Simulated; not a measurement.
# O4Ho2Li2, r2SCAN +U: a self-consistent calculation at fixed positions

Program: an electronic-structure code (development build), plane waves with its own PAW datasets. The cell is a known structure type with other elements put in, at an estimated volume. It was generated, and needn't be a real material.

## Input

Lengths are in Å, energies in eV and positions fractional. Keys for the starting density, mixing and convergence are left out.

```yaml
crystal:
  lattice:
    - [0.0, 3.01463579, 0.0]
    - [5.61818424, -3.01463579, 0.0]
    - [-0.74558449, 1.5073179, -5.51910183]
  atoms:
    - { symbol: O, position: [0.278, 0.3805, 0.205] }
    - { symbol: O, position: [0.278, 0.8805, 0.205] }
    - { symbol: O, position: [0.722, 0.1195, 0.795] }
    - { symbol: O, position: [0.722, 0.6195, 0.795] }
    - { symbol: Ho, position: [0.0, 0.0, 0.0], spin: 4.0 }
    - { symbol: Ho, position: [0.0, 0.5, 0.0], spin: -4.0 }
    - { symbol: Li, position: [0.5, 0.25, 0.5] }
    - { symbol: Li, position: [0.5, 0.75, 0.5] }
kpoints:
  mp_grid: { grid: [7, 3, 3], shift: [0.0, 0.0, 0.0] }
magnetization:
  spin_polarized: true
scf:
  occupations: { method: fermi_dirac }
hamiltonian:
  pseudopotentials: { kind: paw }
  xc: r2scan
  hubbard:
    projectors: all-electron-ortho-atomic
    sites: [{ species: Ho, l: f, u_eff: 4.04 }]
basis:
  ecutwfc: 500
```

## Result

- Free energy: -25359.1873 eV per cell, -3169.8984 eV per atom (its zero depends on the PAW datasets)
- Energy extrapolated to zero smearing: -25359.1873 eV per cell
- Valence electrons: 72
- k-points at the start of the run: 32
- Spin: collinear
- Total spin moment of the cell: about 0.0 μB

Electrons near each atom are the smooth valence density's integral over a sphere (radii in Å: O 0.95, Ho 1.40, Li 1.40). The spheres may overlap, only waves up to 11 Å⁻¹ are summed, and the values aren't ionic charges. The spin moments are the program's own, from other spheres that don't overlap.

| Atom | Electrons | Spin moment, μB |
|---|---|---|
| O 1 | 5.84 | 0.00 |
| O 2 | 5.84 | 0.00 |
| O 3 | 5.84 | 0.00 |
| O 4 | 5.84 | 0.00 |
| Ho 5 | 19.67 | 3.89 |
| Ho 6 | 19.67 | -3.89 |
| Li 7 | 2.55 | 0.00 |
| Li 8 | 2.55 | 0.00 |

Long-wave Fourier components of the smooth valence density, as the integral over the cell of the density times exp(-iG·r), in electrons:

| h k l | d, Å | Re | Im |
|---|---|---|---|
| 0 0 1 | 5.519 | 37.3 | 0.00 |
| 0 2 0 | 2.784 | 23.3 | 0.00 |
| 0 0 2 | 2.760 | 14.3 | 0.00 |
| 0 2 -1 | 2.631 | 12.2 | 0.00 |
| 1 0 0 | 2.616 | 18.0 | 0.00 |
| 1 -2 1 | 2.616 | 18.0 | 0.00 |
| 1 0 1 | 2.541 | 11.1 | 0.00 |
| 1 -2 0 | 2.541 | 11.1 | 0.00 |
| 0 2 1 | 2.362 | 40.5 | 0.00 |
| 1 0 -1 | 2.219 | 36.7 | 0.00 |
| 1 -2 2 | 2.219 | 36.7 | 0.00 |
| 0 2 -2 | 2.106 | 8.86 | 0.00 |
| 1 -2 -1 | 2.089 | 11.5 | 0.00 |
| 1 0 2 | 2.089 | 11.5 | 0.00 |

This state isn't known to be the ground state. An open f shell has many self-consistent states, and a run often ends in a higher one.
